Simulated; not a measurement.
# Hg2P2S6, a composed functional: a self-consistent calculation at fixed positions

Program: an electronic-structure code (development build), plane waves with its own PAW datasets. The cell is a known structure type with other elements put in, at an estimated volume, with no exact symmetry. It was generated, and needn't be a real material.

## Input

Lengths are in Å, energies in eV and positions fractional. Keys for the starting density, mixing and convergence are left out.

```yaml
crystal:
  lattice:
    - [3.08166314, 5.27603469, -0.00063696]
    - [-3.0370777, 5.25029406, -0.02249647]
    - [-3.02912259, 1.72757353, 6.46353472]
  atoms:
    - { symbol: Hg, position: [0.31968, 0.343029, 0.988754] }
    - { symbol: Hg, position: [0.668867, 0.656357, 0.007489] }
    - { symbol: P, position: [0.062185, 0.888058, 0.165578] }
    - { symbol: P, position: [0.935008, 0.120012, 0.821231] }
    - { symbol: S, position: [0.755101, 0.138062, 0.259412] }
    - { symbol: S, position: [0.088932, 0.507604, 0.260405] }
    - { symbol: S, position: [0.401082, 0.837008, 0.255776] }
    - { symbol: S, position: [0.234397, 0.863764, 0.746973] }
    - { symbol: S, position: [0.903062, 0.49291, 0.740368] }
    - { symbol: S, position: [0.607188, 0.160084, 0.740639] }
kpoints:
  mp_grid: { grid: [4, 4, 3], shift: [0.0, 0.0, 0.0] }
magnetization:
  spin_polarized: false
scf:
  occupations: { method: fermi_dirac }
  lower_state_search: "off"
hamiltonian:
  pseudopotentials: { kind: paw }
  xc: { exchange: r2scan, correlation: pbe }
basis:
  ecutwfc: 500
```

## Result

- Free energy: -34608.2682 eV per cell, -3460.8268 eV per atom (its zero depends on the PAW datasets)
- Energy extrapolated to zero smearing: -34608.2681 eV per cell
- Valence electrons: 86
- k-points at the start of the run: 26
- Spin: not polarised

Electrons near each atom are the smooth valence density's integral over a sphere (radii in Å: Hg 1.40, P 1.39, S 1.32). The spheres may overlap, only waves up to 11 Å⁻¹ are summed, and the values aren't ionic charges.

| Atom | Electrons |
|---|---|
| Hg 1 | 18.55 |
| Hg 2 | 18.56 |
| P 3 | 5.49 |
| P 4 | 5.79 |
| S 5 | 5.43 |
| S 6 | 5.48 |
| S 7 | 5.52 |
| S 8 | 5.56 |
| S 9 | 5.54 |
| S 10 | 5.57 |

Long-wave Fourier components of the smooth valence density, as the integral over the cell of the density times exp(-iG·r), in electrons:

| h k l | d, Å | Re | Im |
|---|---|---|---|
| 0 0 1 | 6.478 | 37.6 | 0.56 |
| 1 0 0 | 5.127 | -8.10 | -0.09 |
| 1 1 0 | 5.086 | -9.17 | -0.70 |
| 0 1 1 | 5.076 | -9.17 | 0.21 |
| 1 0 -1 | 4.651 | -10.4 | -1.09 |
| 0 1 0 | 4.649 | -11.7 | -0.14 |
| 1 1 1 | 4.619 | -11.0 | -0.54 |
| 1 0 1 | 3.591 | -12.1 | -0.45 |
| 1 1 -1 | 3.578 | -12.8 | -0.87 |
| 0 1 2 | 3.558 | -13.5 | -0.24 |
| 0 0 2 | 3.239 | 6.85 | 0.58 |
| 0 1 -1 | 3.141 | -17.1 | 0.24 |
| 1 0 -2 | 3.130 | -15.9 | -0.51 |
| 1 1 2 | 3.120 | -16.6 | -0.84 |

This state isn't known to be the ground state.
